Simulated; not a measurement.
# Ge2Li2Al2, r2SCAN with spin-orbit coupling: a self-consistent calculation at fixed positions

Program: an electronic-structure code (development build), plane waves with its own PAW datasets. The cell is strained, with displaced atoms. It was generated, and needn't be a real material.

## Input

Lengths are in Å, energies in eV and positions fractional. Keys for the starting density, mixing and convergence are left out.

```yaml
crystal:
  lattice:
    - [-3.066244, 0.038106, 2.928116]
    - [3.033097, -0.007497, 2.894969]
    - [-0.045603, 5.945036, 0.030609]
  atoms:
    - { symbol: Ge, position: [0.983649, 0.004695, 0.48719] }
    - { symbol: Ge, position: [0.480209, 0.515867, 0.002119] }
    - { symbol: Li, position: [0.005785, 0.518252, 0.744399] }
    - { symbol: Li, position: [0.478348, 0.995907, 0.247273] }
    - { symbol: Al, position: [0.999115, 0.498805, 0.244123] }
    - { symbol: Al, position: [0.506337, 0.002042, 0.74601] }
kpoints:
  mp_grid: { grid: [4, 4, 3], shift: [0.0, 0.0, 0.5] }
magnetization:
  noncollinear: true
  spin_orbit: true
scf:
  occupations: { method: fermi_dirac }
hamiltonian:
  pseudopotentials: { kind: paw_fr }
  xc: r2scan
basis:
  ecutwfc: 500
```

## Result

- Free energy: -10093.0323 eV per cell, -1682.1721 eV per atom (its zero depends on the PAW datasets)
- Energy extrapolated to zero smearing: -10093.0309 eV per cell
- Valence electrons: 40
- k-points at the start of the run: 26
- Spin: spinor wavefunctions, with every site's spin moment under 0.01 μB

Electrons near each atom are the smooth valence density's integral over a sphere (radii in Å: Ge 1.40, Li 1.40, Al 1.40). The spheres may overlap, only waves up to 11 Å⁻¹ are summed, and the values aren't ionic charges.

| Atom | Electrons |
|---|---|
| Ge 1 | 13.26 |
| Ge 2 | 13.27 |
| Li 3 | 2.90 |
| Li 4 | 2.98 |
| Al 5 | 2.15 |
| Al 6 | 2.08 |

Long-wave Fourier components of the smooth valence density, as the integral over the cell of the density times exp(-iG·r), in electrons:

| h k l | d, Å | Re | Im |
|---|---|---|---|
| 0 0 1 | 5.944 | 0.02 | -1.19 |
| 1 0 0 | 4.235 | 0.04 | -0.58 |
| 0 1 0 | 4.188 | 0.07 | 1.10 |
| 1 0 1 | 3.479 | -21.2 | -0.76 |
| 0 1 -1 | 3.429 | -20.7 | 4.45 |
| 1 0 -1 | 3.420 | -20.7 | -4.07 |
| 0 1 1 | 3.419 | -21.0 | -1.76 |
| 1 -1 0 | 3.049 | 14.7 | 3.17 |
| 0 0 2 | 2.972 | 14.7 | 1.05 |
| 1 1 0 | 2.911 | 14.7 | 0.94 |
| 1 -1 1 | 2.730 | -0.03 | 0.00 |
| 1 -1 -1 | 2.697 | -0.15 | 1.68 |
| 1 1 1 | 2.625 | -0.42 | -1.28 |
| 1 1 -1 | 2.604 | 0.57 | 0.39 |

This state isn't known to be the ground state.
